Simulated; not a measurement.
# VK3O8C, PBE: a self-consistent calculation at fixed positions

Program: an electronic-structure code (development build), plane waves with its own PAW datasets. The cell is a slab in vacuum. It was generated, and needn't be a real material.

## Input

Lengths are in Å, energies in eV and positions fractional. Keys for the starting density, mixing and convergence are left out.

```yaml
crystal:
  lattice:
    - [5.616851, 0.0, 0.0]
    - [2.395704, 6.040439, 0.0]
    - [0.0, 0.0, 16.360205]
  atoms:
    - { symbol: V, position: [0.787091, 0.249028, 0.311222] }
    - { symbol: K, position: [0.494995, 0.93712, 0.157836] }
    - { symbol: K, position: [0.106671, 0.623936, 0.287517] }
    - { symbol: K, position: [0.810422, 0.280577, 0.081228] }
    - { symbol: O, position: [0.076615, 0.173186, 0.270388] }
    - { symbol: O, position: [0.343141, 0.630195, 0.041103] }
    - { symbol: O, position: [0.960509, 0.637869, 0.034089] }
    - { symbol: O, position: [0.064189, 0.848796, 0.131237] }
    - { symbol: O, position: [0.574466, 0.329993, 0.212676] }
    - { symbol: O, position: [0.72353, 0.969919, 0.316137] }
    - { symbol: O, position: [0.616734, 0.52895, 0.241887] }
    - { symbol: O, position: [0.336419, 0.193246, 0.030349] }
    - { symbol: C, position: [0.105396, 0.687362, 0.072422] }
kpoints:
  mp_grid: { grid: [4, 3, 1], shift: [0.0, 0.0, 0.0] }
magnetization:
  spin_polarized: false
scf:
  occupations: { method: fermi_dirac }
  lower_state_search: "off"
hamiltonian:
  pseudopotentials: { kind: paw }
  xc: pbe
basis:
  ecutwfc: 420
```

## Result

- Free energy: -12309.1830 eV per cell, -946.8602 eV per atom (its zero depends on the PAW datasets)
- Energy extrapolated to zero smearing: -12308.9535 eV per cell
- Valence electrons: 92
- k-points at the start of the run: 7
- Spin: not polarised

Electrons near each atom are the smooth valence density's integral over a sphere (radii in Å: V 1.40, K 1.40, O 0.95, C 1.06). The spheres may overlap, only waves up to 11 Å⁻¹ are summed, and the values aren't ionic charges.

| Atom | Electrons |
|---|---|
| V 1 | 13.16 |
| K 2 | 7.84 |
| K 3 | 7.84 |
| K 4 | 7.85 |
| O 5 | 5.62 |
| O 6 | 5.69 |
| O 7 | 6.04 |
| O 8 | 5.75 |
| O 9 | 5.62 |
| O 10 | 5.46 |
| O 11 | 5.61 |
| O 12 | 5.23 |
| C 13 | 6.00 |

Long-wave Fourier components of the smooth valence density, as its integral over the cell times exp(-iG·r), in electrons:

| h k l | d, Å | Re | Im |
|---|---|---|---|
| 0 0 1 | 16.360 | 29.4 | -64.8 |
| 0 0 2 | 8.180 | -17.8 | -15.8 |
| 0 1 0 | 6.040 | -2.91 | -7.32 |
| 0 1 1 | 5.667 | -12.5 | 5.57 |
| 0 1 -1 | 5.667 | 4.15 | 6.29 |
| 0 0 3 | 5.453 | 20.2 | 1.64 |
| 1 0 0 | 5.221 | 5.44 | 9.37 |
| 1 0 1 | 4.974 | 12.3 | -12.1 |
| 1 0 -1 | 4.974 | -12.9 | -6.43 |
| 1 1 0 | 4.956 | 15.5 | 7.21 |
| 0 1 2 | 4.859 | 5.28 | 9.56 |
| 0 1 -2 | 4.859 | -11.5 | 9.69 |
| 1 1 1 | 4.743 | 2.18 | -12.2 |
| 1 1 -1 | 4.743 | -3.20 | 18.0 |

This state isn't known to be the ground state.
